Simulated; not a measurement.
# Cr2Cl4, PBE +U: a self-consistent calculation at fixed positions

Program: an electronic-structure code (development build), plane waves with its own PAW datasets. The cell is a known structure type with other elements put in, at an estimated volume. It was generated, and needn't be a real material.

## Input

Lengths are in Å, energies in eV and positions fractional. Keys for the starting density, mixing and convergence are left out.

```yaml
crystal:
  lattice:
    - [6.01481806, 0.0, 0.0]
    - [0.0, 6.01481806, 0.0]
    - [0.0, 0.0, 3.95385074]
  atoms:
    - { symbol: Cr, position: [0.0, 0.0, 0.0], spin: 4.0 }
    - { symbol: Cr, position: [0.5, 0.5, 0.5], spin: 4.0 }
    - { symbol: Cl, position: [0.304, 0.304, 0.0] }
    - { symbol: Cl, position: [0.696, 0.696, 0.0] }
    - { symbol: Cl, position: [0.804, 0.196, 0.5] }
    - { symbol: Cl, position: [0.196, 0.804, 0.5] }
kpoints:
  mp_grid: { grid: [3, 3, 5], shift: [0.0, 0.0, 0.0] }
magnetization:
  spin_polarized: true
scf:
  occupations: { method: fermi_dirac, width: 0.012 }
hamiltonian:
  pseudopotentials: { kind: paw }
  xc: pbe
  hubbard:
    projectors: all-electron-ortho-atomic
    sites: [{ species: Cr, l: d, u_eff: 6.8 }]
basis:
  ecutwfc: 420
```

## Result

- Free energy: -11074.8417 eV per cell, -1845.8070 eV per atom (its zero depends on the PAW datasets)
- Energy extrapolated to zero smearing: -11074.8417 eV per cell
- Valence electrons: 56
- k-points at the start of the run: 23 (the crystal's symmetry wasn't imposed)
- Spin: collinear
- Total spin moment of the cell: about 8.0 μB

Electrons near each atom are the smooth valence density's integral over a sphere (radii in Å: Cr 1.40, Cl 1.28). The spheres may overlap, only waves up to 11 Å⁻¹ are summed, and the values aren't ionic charges. The spin moments are the program's own, from other spheres that don't overlap.

| Atom | Electrons | Spin moment, μB |
|---|---|---|
| Cr 1 | 12.68 | 3.62 |
| Cr 2 | 12.68 | 3.62 |
| Cl 3 | 6.26 | -0.03 |
| Cl 4 | 6.26 | -0.03 |
| Cl 5 | 6.26 | -0.03 |
| Cl 6 | 6.26 | -0.03 |

Long-wave Fourier components of the smooth valence density, as the integral over the cell of the density times exp(-iG·r), in electrons:

| h k l | d, Å | Re | Im |
|---|---|---|---|
| 1 1 0 | 4.253 | 24.0 | 0.00 |
| 1 -1 0 | 4.253 | 24.0 | 0.00 |
| 0 1 1 | 3.304 | 14.3 | 0.00 |
| 0 1 -1 | 3.304 | 14.2 | 0.00 |
| 1 0 1 | 3.304 | 14.2 | 0.00 |
| 1 0 -1 | 3.304 | 14.2 | 0.00 |
| 0 2 0 | 3.007 | 7.67 | 0.00 |
| 2 0 0 | 3.007 | 7.67 | 0.00 |
| 1 1 1 | 2.896 | -12.0 | 0.00 |
| 1 1 -1 | 2.896 | -11.9 | 0.00 |
| 1 -1 1 | 2.896 | 11.9 | 0.00 |
| 1 -1 -1 | 2.896 | 12.0 | 0.00 |
| 1 2 0 | 2.690 | 6.95 | 0.00 |
| 1 -2 0 | 2.690 | -6.95 | 0.00 |

This state isn't known to be the ground state.
